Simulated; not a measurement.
# Pt3ZnHf2, r2SCAN: a self-consistent calculation at fixed positions

Program: an electronic-structure code (development build), plane waves with its own PAW datasets. The cell is a known structure type with other elements put in, then strained and with its atoms displaced. It was generated, and needn't be a real material.

## Input

Lengths are in Å, energies in eV and positions fractional. Keys for the starting density, mixing and convergence are left out.

```yaml
crystal:
  lattice:
    - [3.598579, 0.022353, -0.008711]
    - [0.022353, 3.610232, -0.03074]
    - [-0.019092, -0.06737, 8.007018]
  atoms:
    - { symbol: Pt, position: [0.448016, 0.505782, 0.009489] }
    - { symbol: Zn, position: [0.983973, 0.946184, 0.98514] }
    - { symbol: Hf, position: [0.002599, 0.45362, 0.734161] }
    - { symbol: Hf, position: [0.557713, 0.00545, 0.267475] }
    - { symbol: Pt, position: [0.033675, 0.479779, 0.394261] }
    - { symbol: Pt, position: [0.499933, 0.027787, 0.61958] }
kpoints:
  mp_grid: { grid: [5, 5, 3], shift: [0.5, 0.0, 0.0] }
magnetization:
  spin_polarized: false
scf:
  occupations: { method: fermi_dirac, width: 0.0108 }
  lower_state_search: "off"
hamiltonian:
  pseudopotentials: { kind: paw }
  xc: r2scan
basis:
  ecutwfc: 500
```

## Result

- Free energy: -72405.7681 eV per cell, -12067.6280 eV per atom (its zero depends on the PAW datasets)
- Energy extrapolated to zero smearing: -72405.7672 eV per cell
- Valence electrons: 118
- k-points at the start of the run: 38
- Spin: not polarised

Electrons near each atom are the smooth valence density's integral over a sphere (radii in Å: Pt 1.40, Zn 1.40, Hf 1.40). The spheres may overlap, only waves up to 11 Å⁻¹ are summed, and the values aren't ionic charges.

| Atom | Electrons |
|---|---|
| Pt 1 | 17.29 |
| Zn 2 | 11.84 |
| Hf 3 | 24.21 |
| Hf 4 | 24.06 |
| Pt 5 | 17.17 |
| Pt 6 | 17.22 |

Long-wave Fourier components of the smooth valence density, as its integral over the cell times exp(-iG·r), in electrons:

| h k l | d, Å | Re | Im |
|---|---|---|---|
| 0 0 1 | 8.006 | -2.53 | 1.20 |
| 0 0 2 | 4.003 | -12.8 | 0.26 |
| 0 1 0 | 3.610 | -3.23 | -6.53 |
| 1 0 0 | 3.598 | -1.76 | 0.78 |
| 0 1 -1 | 3.312 | -7.94 | 25.8 |
| 1 0 -1 | 3.288 | -7.74 | -23.3 |
| 1 0 1 | 3.276 | 2.15 | 20.0 |
| 0 1 1 | 3.270 | 1.89 | -12.3 |
| 0 1 -2 | 2.704 | -2.84 | 17.5 |
| 1 0 -2 | 2.682 | -1.01 | -23.1 |
| 1 0 2 | 2.670 | -0.73 | 6.90 |
| 0 0 3 | 2.669 | 37.2 | -1.06 |
| 0 1 2 | 2.659 | -6.24 | -2.12 |
| 1 1 0 | 2.564 | -31.7 | 10.0 |

This state isn't known to be the ground state.
